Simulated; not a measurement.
# O2CSiH4, r2SCAN: a self-consistent calculation at fixed positions

Program: an electronic-structure code (development build), plane waves with its own PAW datasets. The system is an isolated atom, molecule or cluster in a periodic box.

## Input

Lengths are in Å, energies in eV and positions fractional. Keys for the starting density, mixing and convergence are left out.

```yaml
crystal:
  lattice:
    - [10.89852, 0.0, 0.0]
    - [0.0, 12.682578, 0.0]
    - [0.0, 0.0, 10.726353]
  atoms:
    - { symbol: O, position: [0.466158815, 0.66847066, 0.523240309] }
    - { symbol: C, position: [0.460204705, 0.598616681, 0.455068817] }
    - { symbol: O, position: [0.56538559, 0.528151506, 0.444509692] }
    - { symbol: Si, position: [0.532187157, 0.414314827, 0.525853818] }
    - { symbol: H, position: [0.385799782, 0.589061668, 0.391992189] }
    - { symbol: H, position: [0.614200218, 0.396428152, 0.608007811] }
    - { symbol: H, position: [0.511758087, 0.33152934, 0.452962954] }
    - { symbol: H, position: [0.417701872, 0.437007731, 0.596395677] }
kpoints:
  mp_grid: { grid: [1, 1, 1], shift: [0.0, 0.0, 0.0] }
magnetization:
  spin_polarized: false
scf:
  occupations: { method: fermi_dirac }
  lower_state_search: "off"
hamiltonian:
  pseudopotentials: { kind: paw }
  xc: r2scan
basis:
  ecutwfc: 500
```

## Result

- Free energy: -2089.3896 eV per cell, -261.1737 eV per atom (its zero depends on the PAW datasets)
- Energy extrapolated to zero smearing: -2089.3896 eV per cell
- Valence electrons: 24
- k-points at the start of the run: 1
- Spin: not polarised

Electrons near each atom are the smooth valence density's integral over a sphere (radii in Å: O 0.95, C 1.06, Si 1.40, H 0.66). The spheres may overlap, only waves up to 11 Å⁻¹ are summed, and the values aren't ionic charges.

| Atom | Electrons |
|---|---|
| O 1 | 6.07 |
| C 2 | 5.48 |
| O 3 | 5.87 |
| Si 4 | 4.83 |
| H 5 | 0.91 |
| H 6 | 0.88 |
| H 7 | 0.84 |
| H 8 | 0.74 |

Long-wave Fourier components of the smooth valence density, as its integral over the cell times exp(-iG·r), in electrons:

| h k l | d, Å | Re | Im |
|---|---|---|---|
| 0 1 0 | 12.683 | -17.9 | 5.35 |
| 1 0 0 | 10.899 | -21.6 | 0.58 |
| 0 0 1 | 10.726 | -21.7 | -1.25 |
| 1 1 0 | 8.266 | 18.1 | -6.31 |
| 1 -1 0 | 8.266 | 14.0 | 3.93 |
| 0 1 1 | 8.190 | 17.1 | -3.74 |
| 0 1 -1 | 8.190 | 15.1 | -6.75 |
| 1 0 1 | 7.645 | 19.9 | 0.69 |
| 1 0 -1 | 7.645 | 19.4 | -1.66 |
| 1 1 1 | 6.547 | -17.3 | 4.85 |
| 1 1 -1 | 6.547 | -15.3 | 7.32 |
| 1 -1 1 | 6.547 | -12.1 | -5.47 |
| 1 -1 -1 | 6.547 | -13.1 | -2.37 |
| 0 2 0 | 6.341 | 5.57 | -5.87 |

This state isn't known to be the ground state.
